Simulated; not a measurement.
# InSb2O6Mn2Sn4, a composed functional +U: a self-consistent calculation at fixed positions

Program: an electronic-structure code (development build), plane waves with its own PAW datasets. The cell is a stack of two films. It was generated, and needn't be a real material.

## Input

Lengths are in Å, energies in eV and positions fractional. Keys for the starting density, mixing and convergence are left out.

```yaml
crystal:
  lattice:
    - [6.472547, 0.042224, 0.039244]
    - [-1.637163, -4.97979, -0.115894]
    - [0.048109, 0.165058, 7.910594]
  atoms:
    - { symbol: In, position: [0.619856, 0.859461, 0.244222], spin: 0.0 }
    - { symbol: Sb, position: [0.195102, 0.096313, 0.174377], spin: 0.0 }
    - { symbol: Sb, position: [0.092391, 0.587206, 0.3309], spin: 0.0 }
    - { symbol: O, position: [0.091108, 0.443002, 0.100687], spin: 0.0 }
    - { symbol: O, position: [0.835742, 0.389684, 0.404777], spin: 0.0 }
    - { symbol: O, position: [0.976139, 0.844664, 0.211488], spin: 0.0 }
    - { symbol: O, position: [0.488663, 0.401421, 0.094326], spin: 0.0 }
    - { symbol: O, position: [0.206942, 0.359417, 0.377177], spin: 0.0 }
    - { symbol: O, position: [0.330003, 0.936887, 0.298688], spin: 0.0 }
    - { symbol: Mn, position: [0.536002, 0.613654, 0.651442], spin: 4.5 }
    - { symbol: Mn, position: [0.323361, 0.812659, 0.881548], spin: -4.5 }
    - { symbol: Sn, position: [0.032017, 0.735382, 0.590929], spin: 0.0 }
    - { symbol: Sn, position: [0.647143, 0.151414, 0.672926], spin: 0.0 }
    - { symbol: Sn, position: [0.800165, 0.695668, 0.914926], spin: 0.0 }
    - { symbol: Sn, position: [0.167564, 0.253426, 0.836119], spin: 0.0 }
kpoints:
  mp_grid: { grid: [3, 4, 3], shift: [0.0, 0.0, 0.5] }
magnetization:
  spin_polarized: true
scf:
  occupations: { method: fermi_dirac }
hamiltonian:
  pseudopotentials: { kind: paw }
  xc:
    exchange: { pbe: { weight: 1.0, kappa: 1.195, mu: 0.1162 } }
    correlation: lda
  hubbard: { projectors: atomic, sites: [{ species: Mn, l: d, u_eff: 5.0 }] }
basis:
  ecutwfc: 420
```

## Result

- Free energy: -53594.9151 eV per cell, -3572.9943 eV per atom (its zero depends on the PAW datasets)
- Energy extrapolated to zero smearing: -53594.8263 eV per cell
- Valence electrons: 165
- k-points at the start of the run: 19
- Spin: collinear
- Total spin moment of the cell: about -0.5 μB

Electrons near each atom are the smooth valence density's integral over a sphere (radii in Å: In 1.40, Sb 1.40, O 0.95, Mn 1.40, Sn 1.40). The spheres may overlap, only waves up to 11 Å⁻¹ are summed, and the values aren't ionic charges. The spin moments are the program's own, from other spheres that don't overlap.

| Atom | Electrons | Spin moment, μB |
|---|---|---|
| In 1 | 11.44 | 0.00 |
| Sb 2 | 15.04 | 0.00 |
| Sb 3 | 15.55 | 0.00 |
| O 4 | 5.75 | -0.01 |
| O 5 | 5.82 | 0.01 |
| O 6 | 6.12 | 0.00 |
| O 7 | 5.53 | -0.02 |
| O 8 | 6.03 | 0.00 |
| O 9 | 6.04 | 0.00 |
| Mn 10 | 14.19 | 3.83 |
| Mn 11 | 14.01 | -4.29 |
| Sn 12 | 12.64 | 0.01 |
| Sn 13 | 12.24 | -0.03 |
| Sn 14 | 12.22 | -0.01 |
| Sn 15 | 12.27 | 0.01 |

Long-wave Fourier components of the smooth valence density, as its integral over the cell times exp(-iG·r), in electrons:

| h k l | d, Å | Re | Im |
|---|---|---|---|
| 0 0 1 | 7.905 | 3.24 | -4.27 |
| 1 0 0 | 6.136 | 8.19 | -20.3 |
| 0 1 0 | 4.966 | -6.34 | 22.7 |
| 1 0 -1 | 4.851 | 10.8 | 6.09 |
| 1 0 1 | 4.843 | -16.0 | -28.1 |
| 1 -1 0 | 4.651 | -0.07 | -4.56 |
| 0 1 -1 | 4.287 | 13.2 | 3.39 |
| 0 1 1 | 4.127 | 6.87 | -6.17 |
| 1 -1 1 | 4.077 | 17.3 | 2.82 |
| 0 0 2 | 3.952 | -28.5 | 1.37 |
| 1 -1 -1 | 3.944 | 18.5 | -3.29 |
| 1 1 0 | 3.371 | -17.2 | -5.03 |
| 1 0 -2 | 3.325 | -6.86 | -6.61 |
| 1 0 2 | 3.320 | 21.1 | 20.1 |

A later search on this cell and these settings reached a state 4.1 meV per atom lower, so the state above isn't the ground state.
